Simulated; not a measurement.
# In4K2Ca2, a composed functional: a self-consistent calculation at fixed positions

Program: an electronic-structure code (development build), plane waves with its own PAW datasets. The cell is a known structure type with other elements put in, at an estimated volume. It was generated, and needn't be a real material.

## Input

Lengths are in Å, energies in eV and positions fractional. Keys for the starting density, mixing and convergence are left out.

```yaml
crystal:
  lattice:
    - [4.799874, 0.0, 0.0]
    - [2.399937, -5.652355, 0.0]
    - [0.0, 0.0, -7.990394]
  atoms:
    - { symbol: In, position: [0.36418, 0.27164, 0.94871] }
    - { symbol: In, position: [0.63582, 0.72836, 0.44871] }
    - { symbol: In, position: [0.63582, 0.72836, 0.05129] }
    - { symbol: In, position: [0.36418, 0.27164, 0.55129] }
    - { symbol: K, position: [0.78843, 0.42314, 0.75] }
    - { symbol: K, position: [0.21157, 0.57686, 0.25] }
    - { symbol: Ca, position: [0.07451, 0.85098, 0.75] }
    - { symbol: Ca, position: [0.92549, 0.14902, 0.25] }
kpoints:
  mp_grid: { grid: [3, 2, 1], shift: [0, 0, 0] }
magnetization:
  spin_polarized: false
scf:
  occupations: { method: fermi_dirac, width: 0.0401 }
hamiltonian:
  pseudopotentials: { kind: paw }
  xc: { exchange: pbesol, correlation: pbesol, exx: { coeff: 0.095 } }
basis:
  ecutwfc: 420
```

## Result

The hybrid ran on the mesh above. Its free energy and density were then corrected to a 4×3×3 mesh, by adding the change that a PBEsol run showed between the two meshes.

- Free energy: -28766.7713 eV per cell, -3595.8464 eV per atom (its zero depends on the PAW datasets)
- Valence electrons: 90
- k-points at the start of the run: 4
- Spin: not polarised

Electrons near each atom are the smooth valence density's integral over a sphere (radii in Å: In 1.40, K 1.40, Ca 1.40). The spheres may overlap, only waves up to 11 Å⁻¹ are summed, and the values aren't ionic charges.

| Atom | Electrons |
|---|---|
| In 1 | 11.49 |
| In 2 | 11.49 |
| In 3 | 11.49 |
| In 4 | 11.49 |
| K 5 | 8.09 |
| K 6 | 8.09 |
| Ca 7 | 8.36 |
| Ca 8 | 8.36 |

Long-wave Fourier components of the smooth valence density, as its integral over the cell times exp(-iG·r), in electrons:

| h k l | d, Å | Re | Im |
|---|---|---|---|
| 0 1 0 | 5.652 | -9.43 | 0.00 |
| 0 1 1 | 4.614 | 6.98 | 0.00 |
| 0 1 -1 | 4.614 | -6.98 | 0.00 |
| 1 0 0 | 4.418 | -10.1 | 0.00 |
| 1 1 0 | 4.418 | -10.0 | 0.00 |
| 0 0 2 | 3.995 | 4.09 | 0.00 |
| 1 0 1 | 3.866 | 2.99 | 0.00 |
| 1 0 -1 | 3.866 | -2.99 | 0.00 |
| 1 1 1 | 3.866 | -2.96 | 0.00 |
| 1 1 -1 | 3.866 | 2.96 | 0.00 |
| 0 1 2 | 3.263 | -1.04 | 0.00 |
| 0 1 -2 | 3.263 | -1.04 | 0.00 |
| 1 2 0 | 2.964 | 20.1 | 0.00 |
| 1 -1 0 | 2.964 | 20.1 | 0.00 |

This state isn't known to be the ground state.
